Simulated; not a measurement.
# ScI, PBE: a self-consistent calculation at fixed positions

Program: an electronic-structure code (development build), plane waves with its own PAW datasets. The cell is a known structure type with other elements put in, then strained and with its atoms displaced. It was generated, and needn't be a real material.

## Input

Lengths are in Å, energies in eV and positions fractional. Keys for the starting density, mixing and convergence are left out.

```yaml
crystal:
  lattice:
    - [0.200823, 3.180587, 3.059229]
    - [3.341365, -0.025279, 3.285331]
    - [3.248499, 3.313822, 0.067588]
  atoms:
    - { symbol: Sc, position: [0.519257, 0.478209, 0.447963] }
    - { symbol: I, position: [0.02455, 0.97348, 0.931218] }
kpoints:
  mp_grid: { grid: [5, 5, 5], shift: [0.5, 0.5, 0.5] }
magnetization:
  spin_polarized: false
scf:
  occupations: { method: fermi_dirac }
  lower_state_search: "off"
hamiltonian:
  pseudopotentials: { kind: paw }
  xc: pbe
basis:
  ecutwfc: 420
```

## Result

- Free energy: -9649.0262 eV per cell, -4824.5131 eV per atom (its zero depends on the PAW datasets)
- Energy extrapolated to zero smearing: -9648.9664 eV per cell
- Valence electrons: 28
- k-points at the start of the run: 63
- Spin: not polarised

Electrons near each atom are the smooth valence density's integral over a sphere (radii in Å: Sc 1.40, I 1.40). The spheres may overlap, only waves up to 11 Å⁻¹ are summed, and the values aren't ionic charges.

| Atom | Electrons |
|---|---|
| Sc 1 | 9.37 |
| I 2 | 15.09 |

Long-wave Fourier components of the smooth valence density, as its integral over the cell times exp(-iG·r), in electrons:

| h k l | d, Å | Re | Im |
|---|---|---|---|
| 0 1 0 | 3.824 | 4.42 | 0.98 |
| 1 1 1 | 3.782 | 3.76 | 2.65 |
| 0 0 1 | 3.670 | 3.73 | 2.58 |
| 1 0 0 | 3.473 | 4.22 | -0.90 |
| 1 0 1 | 3.255 | 16.9 | 4.31 |
| 0 1 1 | 3.183 | 14.6 | 8.88 |
| 1 1 0 | 3.125 | 16.9 | 0.23 |
| 1 2 1 | 2.342 | 10.9 | 6.86 |
| 1 1 2 | 2.319 | 8.91 | 9.10 |
| 0 1 -1 | 2.315 | 12.4 | -2.99 |
| 1 -1 0 | 2.235 | 11.7 | -3.57 |
| 2 1 1 | 2.198 | 11.6 | 3.12 |
| 1 0 -1 | 2.132 | 9.95 | -5.85 |
| 1 0 2 | 1.983 | 1.30 | 2.07 |

This state isn't known to be the ground state.
